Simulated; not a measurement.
# FeAs, LDA: a self-consistent calculation at fixed positions

Program: an electronic-structure code (development build), plane waves with its own PAW datasets. The cell is a known structure type with other elements put in, at an estimated volume. It was generated, and needn't be a real material.

## Input

Lengths are in Å, energies in eV and positions fractional. Keys for the starting density, mixing and convergence are left out.

```yaml
crystal:
  lattice:
    - [0.0, 2.87686521, 2.87686521]
    - [2.87686521, 0.0, 2.87686521]
    - [2.87686521, 2.87686521, 0.0]
  atoms:
    - { symbol: Fe, position: [0.0, 0.0, 0.0], spin: 5.0 }
    - { symbol: As, position: [0.25, 0.25, 0.25] }
kpoints:
  mp_grid: { grid: [5, 5, 5], shift: [0.0, 0.0, 0.0] }
magnetization:
  spin_polarized: true
scf:
  occupations: { method: fermi_dirac, width: 0.0357 }
hamiltonian:
  pseudopotentials: { kind: paw }
  xc: lda
basis:
  ecutwfc: 420
```

## Result

- Free energy: -9192.0043 eV per cell, -4596.0022 eV per atom (its zero depends on the PAW datasets)
- Energy extrapolated to zero smearing: -9191.9952 eV per cell
- Valence electrons: 31
- k-points at the start of the run: 10
- Spin: collinear
- Total spin moment of the cell: about 2.7 μB

Electrons near each atom are the smooth valence density's integral over a sphere (radii in Å: Fe 1.40, As 1.40). The spheres may overlap, only waves up to 11 Å⁻¹ are summed, and the values aren't ionic charges. The spin moments are the program's own, from other spheres that don't overlap.

| Atom | Electrons | Spin moment, μB |
|---|---|---|
| Fe 1 | 15.30 | 2.60 |
| As 2 | 14.02 | -0.08 |

Long-wave Fourier components of the smooth valence density, as the integral over the cell of the density times exp(-iG·r), in electrons:

| h k l | d, Å | Re | Im |
|---|---|---|---|
| 0 0 1 | 3.322 | 12.0 | -10.7 |
| 0 1 0 | 3.322 | 12.0 | -10.7 |
| 1 0 0 | 3.322 | 12.0 | -10.7 |
| 1 1 1 | 3.322 | 12.0 | 10.7 |
| 0 1 1 | 2.877 | 1.33 | 0.00 |
| 1 0 1 | 2.877 | 1.33 | 0.00 |
| 1 1 0 | 2.877 | 1.33 | 0.00 |
| 0 1 -1 | 2.034 | 15.8 | 0.00 |
| 1 0 -1 | 2.034 | 15.8 | 0.00 |
| 1 1 2 | 2.034 | 15.8 | 0.00 |
| 1 -1 0 | 2.034 | 15.8 | 0.00 |
| 1 2 1 | 2.034 | 15.8 | 0.00 |
| 2 1 1 | 2.034 | 15.8 | 0.00 |
| 0 1 2 | 1.735 | 7.20 | 6.07 |

This state isn't known to be the ground state.
